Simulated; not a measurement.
# Si4Hf4Pt4, r2SCAN with spin-orbit coupling: a self-consistent calculation at fixed positions

Program: an electronic-structure code (development build), plane waves with its own PAW datasets. The cell is strained, with displaced atoms. It was generated, and needn't be a real material.

## Input

Lengths are in Å, energies in eV and positions fractional. Keys for the starting density, mixing and convergence are left out.

```yaml
crystal:
  lattice:
    - [6.490139, 0.030293, 0.003769]
    - [0.017961, 3.823001, 0.047048]
    - [0.004319, 0.090946, 7.228075]
  atoms:
    - { symbol: Si, position: [0.755531, 0.231854, 0.606386] }
    - { symbol: Si, position: [0.738349, 0.766227, 0.112825] }
    - { symbol: Si, position: [0.249534, 0.236045, 0.862129] }
    - { symbol: Si, position: [0.243833, 0.775028, 0.376103] }
    - { symbol: Hf, position: [0.052553, 0.247511, 0.170765] }
    - { symbol: Hf, position: [0.469932, 0.74388, 0.681536] }
    - { symbol: Hf, position: [0.539451, 0.260016, 0.324442] }
    - { symbol: Hf, position: [0.956664, 0.729546, 0.807185] }
    - { symbol: Pt, position: [0.136536, 0.228483, 0.547543] }
    - { symbol: Pt, position: [0.362992, 0.749247, 0.069975] }
    - { symbol: Pt, position: [0.651762, 0.273138, 0.94742] }
    - { symbol: Pt, position: [0.870715, 0.772123, 0.439772] }
kpoints:
  mp_grid: { grid: [3, 5, 3], shift: [0.5, 0.0, 0.0] }
magnetization:
  noncollinear: true
  spin_orbit: true
scf:
  occupations: { method: cold, width: 0.1154 }
hamiltonian:
  pseudopotentials: { kind: paw_fr }
  xc: r2scan
basis:
  ecutwfc: 500
```

## Result

- Free energy: -115445.0037 eV per cell, -9620.4170 eV per atom (its zero depends on the PAW datasets)
- Energy extrapolated to zero smearing: -115445.0061 eV per cell
- Valence electrons: 192
- k-points at the start of the run: 23
- Spin: spinor wavefunctions, with every site's spin moment under 0.01 μB

Electrons near each atom are the smooth valence density's integral over a sphere (radii in Å: Si 1.40, Hf 1.40, Pt 1.40). The spheres may overlap, only waves up to 11 Å⁻¹ are summed, and the values aren't ionic charges.

| Atom | Electrons |
|---|---|
| Si 1 | 4.30 |
| Si 2 | 4.27 |
| Si 3 | 4.04 |
| Si 4 | 4.40 |
| Hf 5 | 24.18 |
| Hf 6 | 24.16 |
| Hf 7 | 24.22 |
| Hf 8 | 24.21 |
| Pt 9 | 17.60 |
| Pt 10 | 17.47 |
| Pt 11 | 17.49 |
| Pt 12 | 17.58 |

Long-wave Fourier components of the smooth valence density, as the integral over the cell of the density times exp(-iG·r), in electrons:

| h k l | d, Å | Re | Im |
|---|---|---|---|
| 0 0 1 | 7.226 | -1.78 | -1.03 |
| 1 0 0 | 6.490 | 0.78 | 0.47 |
| 1 0 1 | 4.831 | -3.94 | 1.51 |
| 1 0 -1 | 4.826 | 4.90 | -1.46 |
| 0 1 0 | 3.822 | -1.77 | -0.01 |
| 0 0 2 | 3.613 | -11.3 | -2.98 |
| 0 1 1 | 3.414 | -51.6 | -4.47 |
| 0 1 -1 | 3.344 | 41.6 | 1.30 |
| 1 1 0 | 3.307 | 1.25 | -3.02 |
| 1 -1 0 | 3.280 | 4.83 | -1.58 |
| 2 0 0 | 3.245 | 49.8 | -3.32 |
| 1 0 2 | 3.158 | -30.5 | 0.02 |
| 1 0 -2 | 3.156 | 33.5 | 1.06 |
| 1 1 1 | 3.032 | 19.3 | -7.61 |

This state isn't known to be the ground state.
